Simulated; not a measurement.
# Pt3Se3As, PBE: a self-consistent calculation at fixed positions

Program: an electronic-structure code (development build), plane waves with its own PAW datasets. The cell is a known structure type with other elements put in, at an estimated volume. It was generated, and needn't be a real material.

## Input

Lengths are in Å, energies in eV and positions fractional. Keys for the starting density, mixing and convergence are left out.

```yaml
crystal:
  lattice:
    - [4.501219, 2.598777, 2.156818]
    - [-4.501219, 2.598777, 2.156818]
    - [0.0, -5.197563, 2.156818]
  atoms:
    - { symbol: Pt, position: [0.2052, 0.2052, 0.5896] }
    - { symbol: Pt, position: [0.5896, 0.2052, 0.2052] }
    - { symbol: Pt, position: [0.2052, 0.5896, 0.2052] }
    - { symbol: Se, position: [0.6532, 0.6532, 0.0376] }
    - { symbol: Se, position: [0.0376, 0.6532, 0.6532] }
    - { symbol: Se, position: [0.6532, 0.0376, 0.6532] }
    - { symbol: As, position: [0.745, 0.745, 0.745] }
kpoints:
  mp_grid: { grid: [4, 4, 4], shift: [0.0, 0.0, 0.0] }
magnetization:
  spin_polarized: false
scf:
  occupations: { method: fermi_dirac }
  lower_state_search: "off"
hamiltonian:
  pseudopotentials: { kind: paw }
  xc: pbe
basis:
  ecutwfc: 420
```

## Result

- Free energy: -58822.8201 eV per cell, -8403.2600 eV per atom (its zero depends on the PAW datasets)
- Energy extrapolated to zero smearing: -58822.7252 eV per cell
- Valence electrons: 117
- k-points at the start of the run: 13
- Spin: not polarised

Electrons near each atom are the smooth valence density's integral over a sphere (radii in Å: Pt 1.40, Se 1.40, As 1.40). The spheres may overlap, only waves up to 11 Å⁻¹ are summed, and the values aren't ionic charges.

| Atom | Electrons |
|---|---|
| Pt 1 | 16.58 |
| Pt 2 | 16.58 |
| Pt 3 | 16.58 |
| Se 4 | 15.28 |
| Se 5 | 15.28 |
| Se 6 | 15.28 |
| As 7 | 15.47 |

Long-wave Fourier components of the smooth valence density, as its integral over the cell times exp(-iG·r), in electrons:

| h k l | d, Å | Re | Im |
|---|---|---|---|
| 0 0 1 | 4.979 | -6.97 | 11.1 |
| 0 1 0 | 4.979 | -6.97 | 11.1 |
| 1 0 0 | 4.979 | -6.97 | 11.1 |
| 1 0 -1 | 4.501 | -1.34 | 0.00 |
| 1 -1 0 | 4.501 | -1.34 | 0.00 |
| 0 1 -1 | 4.501 | -1.34 | 0.00 |
| 1 1 -1 | 3.339 | 5.70 | 17.2 |
| 1 -1 -1 | 3.339 | 5.70 | -17.2 |
| 1 -1 1 | 3.339 | 5.70 | 17.2 |
| 1 1 0 | 2.988 | -24.7 | 24.4 |
| 0 1 1 | 2.988 | -24.7 | 24.4 |
| 1 0 1 | 2.988 | -24.7 | 24.4 |
| 1 0 -2 | 2.682 | 0.32 | -3.72 |
| 2 0 -1 | 2.682 | 0.32 | 3.72 |

This state isn't known to be the ground state.
